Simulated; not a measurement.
# Li6Eu2Hg4, PBE: a self-consistent calculation at fixed positions

Program: an electronic-structure code (development build), plane waves with its own PAW datasets. The cell is a known structure type with other elements put in, at an estimated volume. It was generated, and needn't be a real material.

## Input

Lengths are in Å, energies in eV and positions fractional. Keys for the starting density, mixing and convergence are left out.

```yaml
crystal:
  lattice:
    - [2.25903104, 3.91275342, 7.19741938]
    - [-2.25903104, 3.91275342, 0.0]
    - [2.25903104, 3.91275342, -7.19741938]
  atoms:
    - { symbol: Li, position: [0.48865, 0.3334, 0.84465] }
    - { symbol: Li, position: [0.98865, 0.3334, 0.34465] }
    - { symbol: Li, position: [0.01135, 0.6666, 0.65535] }
    - { symbol: Li, position: [0.51135, 0.6666, 0.15535] }
    - { symbol: Li, position: [0.25, 0.0, 0.75] }
    - { symbol: Li, position: [0.75, 0.0, 0.25] }
    - { symbol: Eu, position: [0.0, 0.0, 0.0] }
    - { symbol: Eu, position: [0.5, 0.0, 0.5] }
    - { symbol: Hg, position: [0.292745, 0.3334, 0.040555] }
    - { symbol: Hg, position: [0.792745, 0.3334, 0.540555] }
    - { symbol: Hg, position: [0.207255, 0.6666, 0.459445] }
    - { symbol: Hg, position: [0.707255, 0.6666, 0.959445] }
kpoints:
  mp_grid: { grid: [3, 5, 3], shift: [0.5, 0.0, 0.5] }
magnetization:
  spin_polarized: true
scf:
  occupations: { method: methfessel_paxton, width: 0.0153 }
hamiltonian:
  pseudopotentials: { kind: paw }
  xc: pbe
basis:
  ecutwfc: 420
```

## Result

- Free energy: -74018.6976 eV per cell, -6168.2248 eV per atom (its zero depends on the PAW datasets)
- Energy extrapolated to zero smearing: -74018.6976 eV per cell
- Valence electrons: 132
- k-points at the start of the run: 23
- Spin: collinear
- Total spin moment of the cell: about 14.9 μB

Electrons near each atom are the smooth valence density's integral over a sphere (radii in Å: Li 1.40, Eu 1.40, Hg 1.40). The spheres may overlap, only waves up to 11 Å⁻¹ are summed, and the values aren't ionic charges. The spin moments are the program's own, from other spheres that don't overlap.

| Atom | Electrons | Spin moment, μB |
|---|---|---|
| Li 1 | 2.78 | 0.03 |
| Li 2 | 2.78 | 0.03 |
| Li 3 | 2.78 | 0.03 |
| Li 4 | 2.78 | 0.03 |
| Li 5 | 2.61 | 0.03 |
| Li 6 | 2.61 | 0.03 |
| Eu 7 | 14.78 | 6.80 |
| Eu 8 | 14.78 | 6.80 |
| Hg 9 | 18.66 | 0.02 |
| Hg 10 | 18.66 | 0.02 |
| Hg 11 | 18.66 | 0.02 |
| Hg 12 | 18.66 | 0.02 |

Long-wave Fourier components of the smooth valence density, as its integral over the cell times exp(-iG·r), in electrons:

| h k l | d, Å | Re | Im |
|---|---|---|---|
| 1 0 -1 | 7.197 | 17.2 | 0.00 |
| 0 1 0 | 3.913 | -6.45 | 0.00 |
| 1 0 1 | 3.913 | -6.42 | 0.00 |
| 1 1 1 | 3.913 | -6.40 | 0.00 |
| 2 0 -2 | 3.599 | -32.6 | 0.00 |
| 1 -1 -1 | 3.438 | 62.9 | 0.00 |
| 0 0 2 | 3.438 | 62.9 | 0.00 |
| 1 1 -1 | 3.438 | -22.0 | 0.00 |
| 2 0 0 | 3.438 | -22.0 | 0.00 |
| 0 1 2 | 3.438 | -22.0 | 0.00 |
| 2 1 0 | 3.438 | 62.9 | 0.00 |
| 2 -1 -2 | 2.649 | 48.4 | 0.00 |
| 1 0 -3 | 2.649 | 48.4 | 0.00 |
| 2 1 -2 | 2.649 | 39.0 | 0.00 |

This state isn't known to be the ground state.
